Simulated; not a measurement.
# Ti4Re2Si4, a composed functional +U: a self-consistent calculation at fixed positions

Program: an electronic-structure code (development build), plane waves with its own PAW datasets. The cell is a known structure type with other elements put in, at an estimated volume. It was generated, and needn't be a real material.

## Input

Lengths are in Å, energies in eV and positions fractional. Keys for the starting density, mixing and convergence are left out.

```yaml
crystal:
  lattice:
    - [6.439326, 0.0, 0.0]
    - [0.0, 6.439326, 0.0]
    - [0.0, 0.0, 3.48169]
  atoms:
    - { symbol: Ti, position: [0.18, 0.68, 0.5] }
    - { symbol: Ti, position: [0.32, 0.18, 0.5] }
    - { symbol: Ti, position: [0.82, 0.32, 0.5] }
    - { symbol: Ti, position: [0.68, 0.82, 0.5] }
    - { symbol: Re, position: [0.0, 0.0, 0.0] }
    - { symbol: Re, position: [0.5, 0.5, 0.0] }
    - { symbol: Si, position: [0.389, 0.889, 0.0] }
    - { symbol: Si, position: [0.111, 0.389, 0.0] }
    - { symbol: Si, position: [0.611, 0.111, 0.0] }
    - { symbol: Si, position: [0.889, 0.611, 0.0] }
kpoints:
  mp_grid: { grid: [3, 3, 5], shift: [0.5, 0.5, 0.5] }
magnetization:
  spin_polarized: false
scf:
  occupations: { method: fermi_dirac, width: 0.05 }
  lower_state_search: "off"
hamiltonian:
  pseudopotentials: { kind: paw }
  xc: { exchange: pbe, correlation: none }
  hubbard:
    projectors: all-electron-ortho-atomic
    sites:
      - { species: Re, l: d, u_eff: 1.92 }
      - { species: Ti, l: d, u_eff: 5.18 }
basis:
  ecutwfc: 420
```

## Result

- Free energy: -33840.7852 eV per cell, -3384.0785 eV per atom (its zero depends on the PAW datasets)
- Energy extrapolated to zero smearing: -33840.7571 eV per cell
- Valence electrons: 94
- k-points at the start of the run: 9
- Spin: not polarised

Electrons near each atom are the smooth valence density's integral over a sphere (radii in Å: Ti 1.40, Re 1.40, Si 1.40). The spheres may overlap, only waves up to 11 Å⁻¹ are summed, and the values aren't ionic charges.

| Atom | Electrons |
|---|---|
| Ti 1 | 11.06 |
| Ti 2 | 11.06 |
| Ti 3 | 11.06 |
| Ti 4 | 11.06 |
| Re 5 | 13.71 |
| Re 6 | 13.71 |
| Si 7 | 4.27 |
| Si 8 | 4.27 |
| Si 9 | 4.27 |
| Si 10 | 4.27 |

Eigenvalues of the Hubbard occupation matrices (for one spin):

- Ti 1 3d: 0.14 0.20 0.32 0.36 0.42
- Ti 2 3d: 0.14 0.20 0.32 0.36 0.42
- Ti 3 3d: 0.14 0.20 0.32 0.36 0.42
- Ti 4 3d: 0.14 0.20 0.32 0.36 0.42
- Re 5 5d: 0.50 0.50 0.69 0.73 0.73
- Re 6 5d: 0.50 0.50 0.69 0.73 0.73

Long-wave Fourier components of the smooth valence density, as its integral over the cell times exp(-iG·r), in electrons:

| h k l | d, Å | Re | Im |
|---|---|---|---|
| 1 1 0 | 4.553 | 10.5 | 0.00 |
| 1 -1 0 | 4.553 | 10.5 | 0.00 |
| 0 0 1 | 3.482 | -6.91 | 0.00 |
| 0 2 0 | 3.220 | -0.68 | 0.00 |
| 2 0 0 | 3.220 | -0.68 | 0.00 |
| 1 2 0 | 2.880 | -17.0 | 0.00 |
| 1 -2 0 | 2.880 | 17.0 | 0.00 |
| 2 1 0 | 2.880 | 17.0 | 0.00 |
| 2 -1 0 | 2.880 | -17.0 | 0.00 |
| 1 1 1 | 2.766 | 17.7 | 0.00 |
| 1 1 -1 | 2.766 | 17.7 | 0.00 |
| 1 -1 1 | 2.766 | 17.7 | 0.00 |
| 1 -1 -1 | 2.766 | 17.7 | 0.00 |
| 0 2 1 | 2.364 | 27.2 | 0.00 |

This state isn't known to be the ground state.
